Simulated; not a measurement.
# As2Mn2Yb, a composed functional: a self-consistent calculation at fixed positions

Program: an electronic-structure code (development build), plane waves with its own PAW datasets. The cell matches entry 1525186 of the Crystallography Open Database, at 0.986 times its volume per atom.

## Input

Lengths are in Å, energies in eV and positions fractional. Keys for the starting density, mixing and convergence are left out.

```yaml
crystal:
  lattice:
    - [4.20669999, 0.0, 0.0]
    - [-2.10335, 3.64310572, 0.0]
    - [0.0, 0.0, 6.93219564]
  atoms:
    - { symbol: As, position: [0.3333, 0.6667, 0.26] }
    - { symbol: As, position: [0.6667, 0.3333, 0.74] }
    - { symbol: Mn, position: [0.3333, 0.6667, 0.62] }
    - { symbol: Mn, position: [0.6667, 0.3333, 0.38] }
    - { symbol: Yb, position: [0.0, 0.0, 0.0] }
kpoints:
  mp_grid: { grid: [5, 5, 3], shift: [0.0, 0.0, 0.0] }
magnetization:
  spin_polarized: false
scf:
  occupations: { method: fermi_dirac, width: 0.0755 }
  lower_state_search: "off"
hamiltonian:
  pseudopotentials: { kind: paw }
  xc: { exchange: { slater: 0.69, b88: 0.31 }, correlation: pbe }
basis:
  ecutwfc: 420
```

## Result

- Free energy: -30827.5457 eV per cell, -6165.5091 eV per atom (its zero depends on the PAW datasets)
- Energy extrapolated to zero smearing: -30827.4343 eV per cell
- Valence electrons: 84
- k-points at the start of the run: 24
- Spin: not polarised

Electrons near each atom are the smooth valence density's integral over a sphere (radii in Å: As 1.40, Mn 1.40, Yb 1.40). The spheres may overlap, only waves up to 11 Å⁻¹ are summed, and the values aren't ionic charges.

| Atom | Electrons |
|---|---|
| As 1 | 14.16 |
| As 2 | 14.16 |
| Mn 3 | 14.30 |
| Mn 4 | 14.30 |
| Yb 5 | 21.96 |

Long-wave Fourier components of the smooth valence density, as its integral over the cell times exp(-iG·r), in electrons:

| h k l | d, Å | Re | Im |
|---|---|---|---|
| 0 0 1 | 6.932 | -0.03 | 0.00 |
| 1 -1 0 | 3.643 | -4.61 | 0.00 |
| 0 1 0 | 3.643 | -4.59 | 0.00 |
| 1 0 0 | 3.643 | -4.59 | 0.00 |
| 0 0 2 | 3.466 | -2.56 | 0.00 |
| 1 -1 1 | 3.225 | 30.9 | 0.00 |
| 1 -1 -1 | 3.225 | 20.3 | 0.00 |
| 0 1 1 | 3.225 | 30.9 | 0.00 |
| 0 1 -1 | 3.225 | 20.2 | 0.00 |
| 1 0 1 | 3.225 | 20.2 | 0.00 |
| 1 0 -1 | 3.225 | 30.9 | 0.00 |
| 1 -1 2 | 2.511 | 36.6 | 0.00 |
| 1 -1 -2 | 2.511 | 8.93 | 0.00 |
| 0 1 2 | 2.511 | 36.6 | 0.00 |

This state isn't known to be the ground state.
